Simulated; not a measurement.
# O2S2La2Cu, RPBE: a self-consistent calculation at fixed positions

Program: an electronic-structure code (development build), plane waves with its own PAW datasets. The cell is a crystal's, with a point defect. It was generated, and needn't be a real material.

## Input

Lengths are in Å, energies in eV and positions fractional. Keys for the starting density, mixing and convergence are left out.

```yaml
crystal:
  lattice:
    - [4.097945, -0.027743, 0.048818]
    - [-0.027743, 4.105021, -0.020144]
    - [0.104048, -0.042933, 8.719089]
  atoms:
    - { symbol: O, position: [0.247786, 0.7605, 0.001559] }
    - { symbol: O, position: [0.750672, 0.254046, 0.988112] }
    - { symbol: S, position: [0.239839, 0.235475, 0.661082] }
    - { symbol: S, position: [0.760603, 0.775046, 0.342189] }
    - { symbol: La, position: [0.19474, 0.220606, 0.131649] }
    - { symbol: La, position: [0.740782, 0.750167, 0.838549] }
    - { symbol: Cu, position: [0.256302, 0.722517, 0.494985] }
kpoints:
  mp_grid: { grid: [5, 5, 2], shift: [0.5, 0.0, 0.0] }
magnetization:
  spin_polarized: false
scf:
  occupations: { method: gaussian, width: 0.0367 }
  lower_state_search: "off"
hamiltonian:
  pseudopotentials: { kind: paw }
  xc: rpbe
basis:
  ecutwfc: 420
```

## Result

- Free energy: -22109.4210 eV per cell, -3158.4887 eV per atom (its zero depends on the PAW datasets)
- Energy extrapolated to zero smearing: -22109.4185 eV per cell
- Valence electrons: 65
- k-points at the start of the run: 26
- Spin: not polarised

Electrons near each atom are the smooth valence density's integral over a sphere (radii in Å: O 0.95, S 1.32, La 1.40, Cu 1.40). The spheres may overlap, only waves up to 11 Å⁻¹ are summed, and the values aren't ionic charges.

| Atom | Electrons |
|---|---|
| O 1 | 5.70 |
| O 2 | 5.70 |
| S 3 | 5.25 |
| S 4 | 5.23 |
| La 5 | 8.32 |
| La 6 | 8.17 |
| Cu 7 | 18.26 |

Long-wave Fourier components of the smooth valence density, as its integral over the cell times exp(-iG·r), in electrons:

| h k l | d, Å | Re | Im |
|---|---|---|---|
| 0 0 1 | 8.717 | -1.03 | 0.92 |
| 0 0 2 | 4.359 | 20.4 | 1.15 |
| 0 1 0 | 4.105 | -0.45 | 15.9 |
| 1 0 0 | 4.097 | 1.72 | -15.8 |
| 1 0 1 | 3.742 | -1.72 | 13.4 |
| 0 1 -1 | 3.727 | 4.77 | -15.4 |
| 0 1 1 | 3.700 | 1.50 | -17.1 |
| 1 0 -1 | 3.674 | 4.78 | 16.5 |
| 1 0 2 | 3.021 | -12.9 | -17.6 |
| 0 1 -2 | 3.002 | 9.85 | 13.7 |
| 0 1 2 | 2.974 | -14.9 | 12.2 |
| 1 0 -2 | 2.950 | 11.1 | -14.2 |
| 1 -1 0 | 2.919 | -10.4 | 3.57 |
| 0 0 3 | 2.906 | -7.38 | -2.64 |

This state isn't known to be the ground state.
